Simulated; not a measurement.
# Si4Ir4Er4, PBEsol: a self-consistent calculation at fixed positions

Program: an electronic-structure code (development build), plane waves with its own PAW datasets. The cell matches entry 1526727 of the Crystallography Open Database, at 0.965 times its volume per atom.

## Input

Lengths are in Å, energies in eV and positions fractional. Keys for the starting density, mixing and convergence are left out.

```yaml
crystal:
  lattice:
    - [6.65626427, 0.0, 0.0]
    - [0.0, 4.11089648, 0.0]
    - [0.0, 0.0, 7.3575895]
  atoms:
    - { symbol: Si, position: [0.255, 0.25, 0.3733] }
    - { symbol: Si, position: [0.245, 0.75, 0.8733] }
    - { symbol: Si, position: [0.755, 0.25, 0.1267] }
    - { symbol: Si, position: [0.745, 0.75, 0.6267] }
    - { symbol: Ir, position: [0.155, 0.25, 0.0709] }
    - { symbol: Ir, position: [0.345, 0.75, 0.5709] }
    - { symbol: Ir, position: [0.655, 0.25, 0.4291] }
    - { symbol: Ir, position: [0.845, 0.75, 0.9291] }
    - { symbol: Er, position: [0.0099, 0.25, 0.6884] }
    - { symbol: Er, position: [0.4901, 0.75, 0.1884] }
    - { symbol: Er, position: [0.5099, 0.25, 0.8116] }
    - { symbol: Er, position: [0.9901, 0.75, 0.3116] }
kpoints:
  mp_grid: { grid: [3, 5, 3], shift: [0.0, 0.5, 0.5] }
magnetization:
  spin_polarized: false
scf:
  occupations: { method: fermi_dirac }
  lower_state_search: "off"
hamiltonian:
  pseudopotentials: { kind: paw }
  xc: pbesol
basis:
  ecutwfc: 420
```

## Result

- Free energy: -97582.0873 eV per cell, -8131.8406 eV per atom (its zero depends on the PAW datasets)
- Energy extrapolated to zero smearing: -97581.0332 eV per cell
- Valence electrons: 172
- k-points at the start of the run: 12
- Spin: not polarised

Electrons near each atom are the smooth valence density's integral over a sphere (radii in Å: Si 1.40, Ir 1.40, Er 1.40). The spheres may overlap, only waves up to 11 Å⁻¹ are summed, and the values aren't ionic charges.

| Atom | Electrons |
|---|---|
| Si 1 | 3.80 |
| Si 2 | 3.80 |
| Si 3 | 3.80 |
| Si 4 | 3.80 |
| Ir 5 | 16.13 |
| Ir 6 | 16.13 |
| Ir 7 | 16.13 |
| Ir 8 | 16.13 |
| Er 9 | 20.26 |
| Er 10 | 20.26 |
| Er 11 | 20.26 |
| Er 12 | 20.26 |

Long-wave Fourier components of the smooth valence density, as its integral over the cell times exp(-iG·r), in electrons:

| h k l | d, Å | Re | Im |
|---|---|---|---|
| 1 0 1 | 4.936 | 0.41 | 0.00 |
| 1 0 -1 | 4.936 | 0.41 | 0.00 |
| 0 0 2 | 3.679 | -17.4 | 0.00 |
| 0 1 1 | 3.589 | 35.0 | 0.00 |
| 0 1 -1 | 3.589 | -35.0 | 0.00 |
| 2 0 0 | 3.328 | 39.6 | 0.00 |
| 1 0 2 | 3.220 | -24.9 | 0.00 |
| 1 0 -2 | 3.220 | 24.9 | 0.00 |
| 1 1 1 | 3.159 | -26.4 | 0.00 |
| 1 1 -1 | 3.159 | -26.4 | 0.00 |
| 1 -1 1 | 3.159 | 26.4 | 0.00 |
| 1 -1 -1 | 3.159 | 26.4 | 0.00 |
| 2 0 1 | 3.032 | -9.30 | 0.00 |
| 2 0 -1 | 3.032 | 9.30 | 0.00 |

This state isn't known to be the ground state.
